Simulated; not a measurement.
# Pt4Hg2Se6, PBE: a self-consistent calculation at fixed positions

Program: an electronic-structure code (development build), plane waves with its own PAW datasets. The cell is a slab in vacuum. It was generated, and needn't be a real material.

## Input

Lengths are in Å, energies in eV and positions fractional. Keys for the starting density, mixing and convergence are left out.

```yaml
crystal:
  lattice:
    - [5.234297, 0.0, 0.0]
    - [-0.012221, -7.66411, 0.0]
    - [0.0, 0.0, 23.37528412]
  atoms:
    - { symbol: Pt, position: [0.946198, 0.990179, 0.63312072] }
    - { symbol: Pt, position: [0.972657, 0.989987, 0.47187294] }
    - { symbol: Pt, position: [0.930013, 0.50077, 0.63044955] }
    - { symbol: Pt, position: [0.965439, 0.49906, 0.47453821] }
    - { symbol: Hg, position: [0.334134, 0.677067, 0.42025629] }
    - { symbol: Hg, position: [0.61554, 0.328163, 0.52086934] }
    - { symbol: Se, position: [0.213477, 0.171924, 0.57308385] }
    - { symbol: Se, position: [0.214292, 0.635859, 0.57079206] }
    - { symbol: Se, position: [0.234372, 0.176991, 0.42760922] }
    - { symbol: Se, position: [0.737237, 0.822515, 0.36687928] }
    - { symbol: Se, position: [0.721358, 0.820493, 0.51346844] }
    - { symbol: Se, position: [0.74028, 0.357092, 0.36930983] }
kpoints:
  mp_grid: { grid: [4, 3, 1], shift: [0.5, 0.5, 0.0] }
magnetization:
  spin_polarized: false
scf:
  occupations: { method: fermi_dirac }
hamiltonian:
  pseudopotentials: { kind: paw }
  xc: pbe
basis:
  ecutwfc: 420
efield:
  axis: 3
  dipole_correction: true
```

## Result

- Free energy: -110523.5374 eV per cell, -9210.2948 eV per atom (its zero depends on the PAW datasets)
- Energy extrapolated to zero smearing: -110523.3069 eV per cell
- Valence electrons: 208
- k-points at the start of the run: 6
- Spin: not polarised

Electrons near each atom are the smooth valence density's integral over a sphere (radii in Å: Pt 1.40, Hg 1.40, Se 1.40). The spheres may overlap, only waves up to 11 Å⁻¹ are summed, and the values aren't ionic charges.

| Atom | Electrons |
|---|---|
| Pt 1 | 16.64 |
| Pt 2 | 17.30 |
| Pt 3 | 16.75 |
| Pt 4 | 16.76 |
| Hg 5 | 18.48 |
| Hg 6 | 18.57 |
| Se 7 | 14.79 |
| Se 8 | 14.89 |
| Se 9 | 14.97 |
| Se 10 | 14.63 |
| Se 11 | 15.28 |
| Se 12 | 14.56 |

Long-wave Fourier components of the smooth valence density, as the integral over the cell of the density times exp(-iG·r), in electrons:

| h k l | d, Å | Re | Im |
|---|---|---|---|
| 0 0 1 | 23.375 | -176 | -1.83 |
| 0 0 2 | 11.688 | 100 | 4.32 |
| 0 0 3 | 7.792 | -21.2 | -6.97 |
| 0 1 0 | 7.664 | -9.43 | 2.20 |
| 0 1 1 | 7.283 | 12.9 | 0.35 |
| 0 1 -1 | 7.283 | 3.49 | -1.97 |
| 0 1 2 | 6.409 | -12.6 | -2.92 |
| 0 1 -2 | 6.409 | 2.66 | -1.70 |
| 0 0 4 | 5.844 | -23.4 | 8.26 |
| 0 1 3 | 5.464 | 8.75 | 2.84 |
| 0 1 -3 | 5.464 | -7.01 | 6.79 |
| 1 0 0 | 5.234 | 39.6 | 14.3 |
| 1 0 1 | 5.108 | -21.7 | 13.8 |
| 1 0 -1 | 5.108 | -40.0 | -28.5 |

This state isn't known to be the ground state.
